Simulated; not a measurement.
# ZnWO6Sr2, r2SCAN: a self-consistent calculation at fixed positions

Program: an electronic-structure code (development build), plane waves with its own PAW datasets. The cell is strained, with displaced atoms. It was generated, and needn't be a real material.

## Input

Lengths are in Å, energies in eV and positions fractional. Keys for the starting density, mixing and convergence are left out.

```yaml
crystal:
  lattice:
    - [-0.138784, 4.137062, 4.041453]
    - [3.868, -0.052456, 3.955124]
    - [3.906429, 4.089163, -0.090885]
  atoms:
    - { symbol: Zn, position: [0.531587, 0.466204, 0.493694] }
    - { symbol: W, position: [0.027523, 0.937499, 0.998597] }
    - { symbol: O, position: [0.729397, 0.282926, 0.243677] }
    - { symbol: O, position: [0.263002, 0.704733, 0.33115] }
    - { symbol: O, position: [0.229917, 0.786985, 0.70291] }
    - { symbol: O, position: [0.679402, 0.24755, 0.735429] }
    - { symbol: O, position: [0.316167, 0.243795, 0.714303] }
    - { symbol: O, position: [0.694039, 0.734819, 0.28629] }
    - { symbol: Sr, position: [0.279632, 0.252952, 0.250184] }
    - { symbol: Sr, position: [0.759215, 0.755515, 0.770436] }
kpoints:
  mp_grid: { grid: [4, 4, 4], shift: [0.0, 0.5, 0.0] }
magnetization:
  spin_polarized: false
scf:
  occupations: { method: fermi_dirac }
  lower_state_search: "off"
hamiltonian:
  pseudopotentials: { kind: paw }
  xc: r2scan
basis:
  ecutwfc: 500
```

## Result

- Free energy: -24244.2509 eV per cell, -2424.4251 eV per atom (its zero depends on the PAW datasets)
- Energy extrapolated to zero smearing: -24244.2133 eV per cell
- Valence electrons: 82
- k-points at the start of the run: 32
- Spin: not polarised

Electrons near each atom are the smooth valence density's integral over a sphere (radii in Å: Zn 1.40, W 1.40, O 0.95, Sr 1.40). The spheres may overlap, only waves up to 11 Å⁻¹ are summed, and the values aren't ionic charges.

| Atom | Electrons |
|---|---|
| Zn 1 | 14.58 |
| W 2 | 12.26 |
| O 3 | 5.72 |
| O 4 | 5.63 |
| O 5 | 5.76 |
| O 6 | 5.76 |
| O 7 | 5.66 |
| O 8 | 5.69 |
| Sr 9 | 8.01 |
| Sr 10 | 8.04 |

Long-wave Fourier components of the smooth valence density, as its integral over the cell times exp(-iG·r), in electrons:

| h k l | d, Å | Re | Im |
|---|---|---|---|
| 1 0 0 | 4.777 | -7.51 | 0.11 |
| 0 0 1 | 4.702 | -5.84 | 0.00 |
| 0 1 0 | 4.638 | -1.87 | 1.27 |
| 1 1 1 | 4.559 | -7.88 | 0.90 |
| 1 0 1 | 4.138 | 17.8 | 2.25 |
| 1 1 0 | 4.041 | 16.9 | 6.08 |
| 0 1 1 | 3.953 | 15.6 | 7.64 |
| 1 -1 0 | 2.895 | 13.8 | -11.9 |
| 0 1 -1 | 2.894 | 15.2 | -2.41 |
| 1 0 -1 | 2.890 | 15.6 | 0.19 |
| 2 1 1 | 2.888 | 17.8 | -4.06 |
| 1 1 2 | 2.824 | 16.7 | -1.21 |
| 1 2 1 | 2.765 | 12.2 | 6.51 |
| 2 0 1 | 2.506 | 1.35 | 2.14 |

This state isn't known to be the ground state.
